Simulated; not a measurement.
# SnYPt, r2SCAN: a self-consistent calculation at fixed positions

Program: an electronic-structure code (development build), plane waves with its own PAW datasets. The cell is a known structure type with other elements put in, then strained and with its atoms displaced. It was generated, and needn't be a real material.

## Input

Lengths are in Å, energies in eV and positions fractional. Keys for the starting density, mixing and convergence are left out.

```yaml
crystal:
  lattice:
    - [0.0229, 3.439539, 3.382531]
    - [3.431714, 0.030297, 3.375133]
    - [3.450294, 3.450721, 0.011717]
  atoms:
    - { symbol: Sn, position: [0.497627, 0.439967, 0.531864] }
    - { symbol: "Y", position: [0.981112, 0.952251, 0.03196] }
    - { symbol: Pt, position: [0.238487, 0.321896, 0.220506] }
kpoints:
  mp_grid: { grid: [5, 5, 5], shift: [0.0, 0.0, 0.5] }
magnetization:
  spin_polarized: false
scf:
  occupations: { method: fermi_dirac }
  lower_state_search: "off"
hamiltonian:
  pseudopotentials: { kind: paw }
  xc: r2scan
basis:
  ecutwfc: 500
```

## Result

- Free energy: -22437.8285 eV per cell, -7479.2762 eV per atom (its zero depends on the PAW datasets)
- Energy extrapolated to zero smearing: -22437.7901 eV per cell
- Valence electrons: 43
- k-points at the start of the run: 63
- Spin: not polarised

Electrons near each atom are the smooth valence density's integral over a sphere (radii in Å: Sn 1.40, Y 1.40, Pt 1.40). The spheres may overlap, only waves up to 11 Å⁻¹ are summed, and the values aren't ionic charges.

| Atom | Electrons |
|---|---|
| Sn 1 | 12.25 |
| Y 2 | 8.91 |
| Pt 3 | 17.12 |

Long-wave Fourier components of the smooth valence density, as the integral over the cell of the density times exp(-iG·r), in electrons:

| h k l | d, Å | Re | Im |
|---|---|---|---|
| 1 1 1 | 3.963 | -0.52 | 12.8 |
| 0 0 1 | 3.945 | -0.60 | -12.5 |
| 1 0 0 | 3.928 | -2.26 | -12.7 |
| 0 1 0 | 3.917 | -8.71 | -13.7 |
| 1 0 1 | 3.430 | 3.07 | -5.28 |
| 0 1 1 | 3.429 | 3.10 | 5.42 |
| 1 1 0 | 3.373 | 2.48 | 10.3 |
| 1 1 2 | 2.440 | 19.3 | -0.06 |
| 2 1 1 | 2.412 | 18.5 | 1.62 |
| 1 -1 0 | 2.410 | 17.2 | 1.23 |
| 1 2 1 | 2.406 | 15.6 | 0.34 |
| 1 0 -1 | 2.403 | 18.5 | 1.68 |
| 0 1 -1 | 2.398 | 15.5 | 0.38 |
| 2 1 2 | 2.075 | -1.90 | -6.31 |

This state isn't known to be the ground state.
